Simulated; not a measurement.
# Co4In6Ga, PBE with spin-orbit coupling: a self-consistent calculation at fixed positions

Program: an electronic-structure code (development build), plane waves with its own PAW datasets. The cell is a known structure type with other elements put in, at an estimated volume. It was generated, and needn't be a real material.

## Input

Lengths are in Å, energies in eV and positions fractional. Keys for the starting density, mixing and convergence are left out.

```yaml
crystal:
  lattice:
    - [7.493947, 0.0, 0.0]
    - [-3.746973, 6.489952, 0.0]
    - [0.0, 0.0, 4.160964]
  atoms:
    - { symbol: Co, position: [0.3333, 0.6667, 0.0] }
    - { symbol: Co, position: [0.79309, 0.20691, 0.5] }
    - { symbol: Co, position: [0.41382, 0.20691, 0.5] }
    - { symbol: Co, position: [0.79309, 0.58618, 0.5] }
    - { symbol: In, position: [0.1965, 0.8035, 0.5] }
    - { symbol: In, position: [0.607, 0.8035, 0.5] }
    - { symbol: In, position: [0.1965, 0.393, 0.5] }
    - { symbol: In, position: [0.53468, 0.46532, 0.0] }
    - { symbol: In, position: [0.93064, 0.46532, 0.0] }
    - { symbol: In, position: [0.53468, 0.06936, 0.0] }
    - { symbol: Ga, position: [0.0, 0.0, 0.0] }
kpoints:
  mp_grid: { grid: [3, 3, 4], shift: [0.0, 0.0, 0.0] }
magnetization:
  noncollinear: true
  spin_orbit: true
scf:
  occupations: { method: gaussian, width: 0.0202 }
hamiltonian:
  pseudopotentials: { kind: paw_fr }
  xc: pbe
basis:
  ecutwfc: 420
```

## Result

- Free energy: -57883.7860 eV per cell, -5262.1624 eV per atom (its zero depends on the PAW datasets)
- Energy extrapolated to zero smearing: -57883.7842 eV per cell
- Valence electrons: 159
- k-points at the start of the run: 12
- Spin: spinor wavefunctions, with every site's spin moment under 0.01 μB

Electrons near each atom are the smooth valence density's integral over a sphere (radii in Å: Co 1.39, In 1.40, Ga 1.40). The spheres may overlap, only waves up to 11 Å⁻¹ are summed, and the values aren't ionic charges.

| Atom | Electrons |
|---|---|
| Co 1 | 16.80 |
| Co 2 | 16.57 |
| Co 3 | 16.57 |
| Co 4 | 16.57 |
| In 5 | 11.61 |
| In 6 | 11.61 |
| In 7 | 11.61 |
| In 8 | 11.66 |
| In 9 | 11.66 |
| In 10 | 11.66 |
| Ga 11 | 11.57 |

Long-wave Fourier components of the smooth valence density, as its integral over the cell times exp(-iG·r), in electrons:

| h k l | d, Å | Re | Im |
|---|---|---|---|
| 0 1 0 | 6.490 | -14.5 | -4.00 |
| 1 0 0 | 6.490 | -14.5 | 4.00 |
| 1 -1 0 | 6.490 | -14.5 | -4.01 |
| 0 0 1 | 4.161 | -18.4 | 0.00 |
| 1 1 0 | 3.747 | 6.30 | 0.00 |
| 1 -2 0 | 3.747 | 6.30 | 0.01 |
| 2 -1 0 | 3.747 | 6.30 | 0.01 |
| 0 1 1 | 3.503 | -0.56 | 12.8 |
| 0 1 -1 | 3.503 | -0.56 | 12.8 |
| 1 0 1 | 3.503 | -0.56 | -12.8 |
| 1 0 -1 | 3.503 | -0.56 | -12.8 |
| 1 -1 1 | 3.503 | -0.57 | 12.8 |
| 1 -1 -1 | 3.503 | -0.57 | 12.8 |
| 0 2 0 | 3.245 | -4.47 | -18.0 |

A later search on this cell and these settings reached a state 1.3 meV per atom lower, so the state above isn't the ground state.
